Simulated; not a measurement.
# Ce4Pt4Si8, PBE: a self-consistent calculation at fixed positions

Program: an electronic-structure code (development build), plane waves with its own PAW datasets. The cell is disordered. It was generated, and needn't be a real material.

## Input

Lengths are in Å, energies in eV and positions fractional. Keys for the starting density, mixing and convergence are left out.

```yaml
crystal:
  lattice:
    - [7.103229, -0.178874, -0.929062]
    - [-0.837936, 6.909333, 1.262152]
    - [-0.743462, -0.307085, 6.630546]
  atoms:
    - { symbol: Ce, position: [0.229677, 0.047513, 0.223467] }
    - { symbol: Ce, position: [0.125848, 0.374806, 0.757622] }
    - { symbol: Ce, position: [0.012558, 0.584071, 0.273951] }
    - { symbol: Ce, position: [0.581445, 0.321175, 0.529736] }
    - { symbol: Pt, position: [0.793561, 0.336096, 0.960954] }
    - { symbol: Pt, position: [0.219364, 0.972325, 0.788295] }
    - { symbol: Pt, position: [0.640387, 0.777141, 0.302006] }
    - { symbol: Pt, position: [0.329334, 0.670949, 0.035215] }
    - { symbol: Si, position: [0.815883, 0.87321, 0.022127] }
    - { symbol: Si, position: [0.30473, 0.750925, 0.588313] }
    - { symbol: Si, position: [0.503799, 0.546359, 0.806728] }
    - { symbol: Si, position: [0.861526, 0.050435, 0.719031] }
    - { symbol: Si, position: [0.634793, 0.809859, 0.653563] }
    - { symbol: Si, position: [0.603002, 0.480862, 0.138486] }
    - { symbol: Si, position: [0.897665, 0.172257, 0.309959] }
    - { symbol: Si, position: [0.570157, 0.046201, 0.883046] }
kpoints:
  mp_grid: { grid: [3, 3, 3], shift: [0.0, 0.5, 0.0] }
magnetization:
  spin_polarized: false
scf:
  occupations: { method: fermi_dirac }
  lower_state_search: "off"
hamiltonian:
  pseudopotentials: { kind: paw }
  xc: pbe
basis:
  ecutwfc: 420
```

## Result

- Free energy: -81481.9645 eV per cell, -5092.6228 eV per atom (its zero depends on the PAW datasets)
- Energy extrapolated to zero smearing: -81481.5579 eV per cell
- Valence electrons: 152
- k-points at the start of the run: 14
- Spin: not polarised

Electrons near each atom are the smooth valence density's integral over a sphere (radii in Å: Ce 1.40, Pt 1.40, Si 1.40). The spheres may overlap, only waves up to 11 Å⁻¹ are summed, and the values aren't ionic charges.

| Atom | Electrons |
|---|---|
| Ce 1 | 9.37 |
| Ce 2 | 9.51 |
| Ce 3 | 9.52 |
| Ce 4 | 9.51 |
| Pt 5 | 17.26 |
| Pt 6 | 17.12 |
| Pt 7 | 17.13 |
| Pt 8 | 17.16 |
| Si 9 | 3.77 |
| Si 10 | 3.73 |
| Si 11 | 4.14 |
| Si 12 | 3.79 |
| Si 13 | 4.07 |
| Si 14 | 3.94 |
| Si 15 | 3.24 |
| Si 16 | 3.73 |

Long-wave Fourier components of the smooth valence density, as its integral over the cell times exp(-iG·r), in electrons:

| h k l | d, Å | Re | Im |
|---|---|---|---|
| 0 1 0 | 6.934 | -2.92 | 9.78 |
| 1 0 0 | 6.896 | -7.03 | -4.74 |
| 0 0 1 | 6.447 | 23.3 | -0.24 |
| 1 0 -1 | 5.328 | -10.5 | -12.2 |
| 1 -1 0 | 5.259 | -13.6 | 2.16 |
| 0 1 1 | 5.006 | 15.1 | 8.59 |
| 1 -1 -1 | 4.694 | -25.7 | 12.2 |
| 1 1 0 | 4.588 | 13.8 | -29.2 |
| 0 1 -1 | 4.480 | -26.9 | -6.37 |
| 1 0 1 | 4.266 | 18.6 | -1.79 |
| 1 1 -1 | 3.873 | 16.9 | -27.1 |
| 1 -1 1 | 3.651 | -8.46 | -1.62 |
| 1 1 1 | 3.616 | 22.4 | 2.06 |
| 0 2 0 | 3.467 | -6.84 | 9.90 |

This state isn't known to be the ground state.
